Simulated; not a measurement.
# Sn2F6, r2SCAN: a self-consistent calculation at fixed positions

Program: an electronic-structure code (development build), plane waves with its own PAW datasets. The cell is a known structure type with other elements put in, then strained and with its atoms displaced. It was generated, and needn't be a real material.

## Input

Lengths are in Å, energies in eV and positions fractional. Keys for the starting density, mixing and convergence are left out.

```yaml
crystal:
  lattice:
    - [5.182082, 0.046243, 0.055703]
    - [-2.550994, 4.365673, -0.015887]
    - [-2.529569, 1.451746, 4.456468]
  atoms:
    - { symbol: Sn, position: [0.023355, 0.04867, 0.009214] }
    - { symbol: Sn, position: [0.498416, 0.485358, 0.547242] }
    - { symbol: F, position: [0.139064, 0.652536, 0.277123] }
    - { symbol: F, position: [0.399479, 0.228982, 0.275246] }
    - { symbol: F, position: [0.760873, 0.800083, 0.253355] }
    - { symbol: F, position: [0.828185, 0.351081, 0.772928] }
    - { symbol: F, position: [0.663777, 0.786584, 0.715617] }
    - { symbol: F, position: [0.282878, 0.175556, 0.78208] }
kpoints:
  mp_grid: { grid: [4, 4, 4], shift: [0.0, 0.5, 0.5] }
magnetization:
  spin_polarized: false
scf:
  occupations: { method: fermi_dirac, width: 0.0295 }
  lower_state_search: "off"
hamiltonian:
  pseudopotentials: { kind: paw }
  xc: r2scan
basis:
  ecutwfc: 500
```

## Result

- Free energy: -16930.9930 eV per cell, -2116.3741 eV per atom (its zero depends on the PAW datasets)
- Energy extrapolated to zero smearing: -16930.9920 eV per cell
- Valence electrons: 70
- k-points at the start of the run: 32
- Spin: not polarised

Electrons near each atom are the smooth valence density's integral over a sphere (radii in Å: Sn 1.40, F 0.96). The spheres may overlap, only waves up to 11 Å⁻¹ are summed, and the values aren't ionic charges.

| Atom | Electrons |
|---|---|
| Sn 1 | 13.48 |
| Sn 2 | 14.01 |
| F 3 | 6.82 |
| F 4 | 6.86 |
| F 5 | 6.87 |
| F 6 | 6.97 |
| F 7 | 6.93 |
| F 8 | 7.02 |

Long-wave Fourier components of the smooth valence density, as its integral over the cell times exp(-iG·r), in electrons:

| h k l | d, Å | Re | Im |
|---|---|---|---|
| 0 0 1 | 4.479 | -0.95 | 2.07 |
| 1 0 0 | 4.292 | -2.23 | 0.90 |
| 1 -1 -1 | 4.185 | 3.59 | -1.00 |
| 0 1 0 | 4.165 | -0.72 | -3.55 |
| 1 -1 0 | 3.724 | 24.4 | -3.94 |
| 1 0 -1 | 3.701 | 25.7 | 2.51 |
| 0 1 1 | 3.683 | 26.9 | -6.95 |
| 1 0 1 | 2.719 | 9.57 | -4.58 |
| 0 1 -1 | 2.661 | 6.31 | -2.71 |
| 1 -1 -2 | 2.656 | 4.31 | 11.5 |
| 2 -1 -1 | 2.590 | -1.70 | 0.81 |
| 1 1 0 | 2.567 | -0.88 | 0.61 |
| 1 -2 -1 | 2.528 | 6.39 | 1.63 |
| 1 -1 1 | 2.314 | -2.81 | 2.49 |

This state isn't known to be the ground state.
